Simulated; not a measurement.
# F8Cu2K3, a composed functional: a self-consistent calculation at fixed positions

Program: an electronic-structure code (development build), plane waves with its own PAW datasets. The cell is a crystal's, with a point defect. It was generated, and needn't be a real material.

## Input

Lengths are in Å, energies in eV and positions fractional. Keys for the starting density, mixing and convergence are left out.

```yaml
crystal:
  lattice:
    - [-5.942855, 0.075489, -0.170907]
    - [0.075489, -6.093014, 0.016753]
    - [3.155728, -0.05581, 6.549919]
  atoms:
    - { symbol: F, position: [0.700103, 0.817419, 0.990761] }
    - { symbol: F, position: [0.24609, 0.23158, 0.998652] }
    - { symbol: F, position: [0.300496, 0.742049, 0.999028] }
    - { symbol: F, position: [0.70175, 0.267143, 0.982857] }
    - { symbol: Cu, position: [0.023314, 0.998261, 0.014349] }
    - { symbol: Cu, position: [0.501042, 0.477266, 0.021246] }
    - { symbol: F, position: [0.093425, 0.986645, 0.294635] }
    - { symbol: F, position: [0.369536, 0.525156, 0.687381] }
    - { symbol: F, position: [0.875539, 0.00074, 0.699074] }
    - { symbol: F, position: [0.649942, 0.509045, 0.30134] }
    - { symbol: K, position: [0.143107, 0.51967, 0.291688] }
    - { symbol: K, position: [0.653302, 0.023975, 0.274387] }
    - { symbol: K, position: [0.87897, 0.455875, 0.731663] }
kpoints:
  mp_grid: { grid: [4, 3, 3], shift: [0.5, 0.0, 0.5] }
magnetization:
  spin_polarized: false
scf:
  occupations: { method: fermi_dirac }
  lower_state_search: "off"
hamiltonian:
  pseudopotentials: { kind: paw }
  xc: { exchange: r2scan, correlation: pbesol }
basis:
  ecutwfc: 500
```

## Result

- Free energy: -24404.0467 eV per cell, -1877.2344 eV per atom (its zero depends on the PAW datasets)
- Energy extrapolated to zero smearing: -24403.9417 eV per cell
- Valence electrons: 121
- k-points at the start of the run: 18
- Spin: not polarised

Electrons near each atom are the smooth valence density's integral over a sphere (radii in Å: F 0.96, Cu 1.40, K 1.40). The spheres may overlap, only waves up to 11 Å⁻¹ are summed, and the values aren't ionic charges.

| Atom | Electrons |
|---|---|
| F 1 | 6.64 |
| F 2 | 6.74 |
| F 3 | 6.69 |
| F 4 | 6.71 |
| Cu 5 | 18.47 |
| Cu 6 | 18.87 |
| F 7 | 6.71 |
| F 8 | 6.65 |
| F 9 | 6.66 |
| F 10 | 6.74 |
| K 11 | 7.80 |
| K 12 | 7.87 |
| K 13 | 7.82 |

Long-wave Fourier components of the smooth valence density, as its integral over the cell times exp(-iG·r), in electrons:

| h k l | d, Å | Re | Im |
|---|---|---|---|
| 0 0 1 | 6.456 | 49.0 | -10.0 |
| 0 1 0 | 6.091 | -4.31 | -2.98 |
| 1 0 -1 | 5.513 | -3.18 | -6.89 |
| 1 0 0 | 5.279 | 1.14 | 4.01 |
| 0 1 1 | 4.441 | 6.28 | -8.54 |
| 0 1 -1 | 4.421 | 3.08 | 2.38 |
| 1 -1 -1 | 4.139 | 34.0 | -1.94 |
| 1 1 -1 | 4.038 | 26.3 | -2.40 |
| 1 -1 0 | 4.030 | 33.0 | 5.42 |
| 1 1 0 | 3.950 | 40.0 | 4.86 |
| 1 0 -2 | 3.583 | -8.98 | -9.87 |
| 1 0 1 | 3.393 | -9.23 | 0.37 |
| 0 0 2 | 3.228 | 18.1 | -2.63 |
| 1 -1 -2 | 3.114 | 20.9 | 3.27 |

This state isn't known to be the ground state.
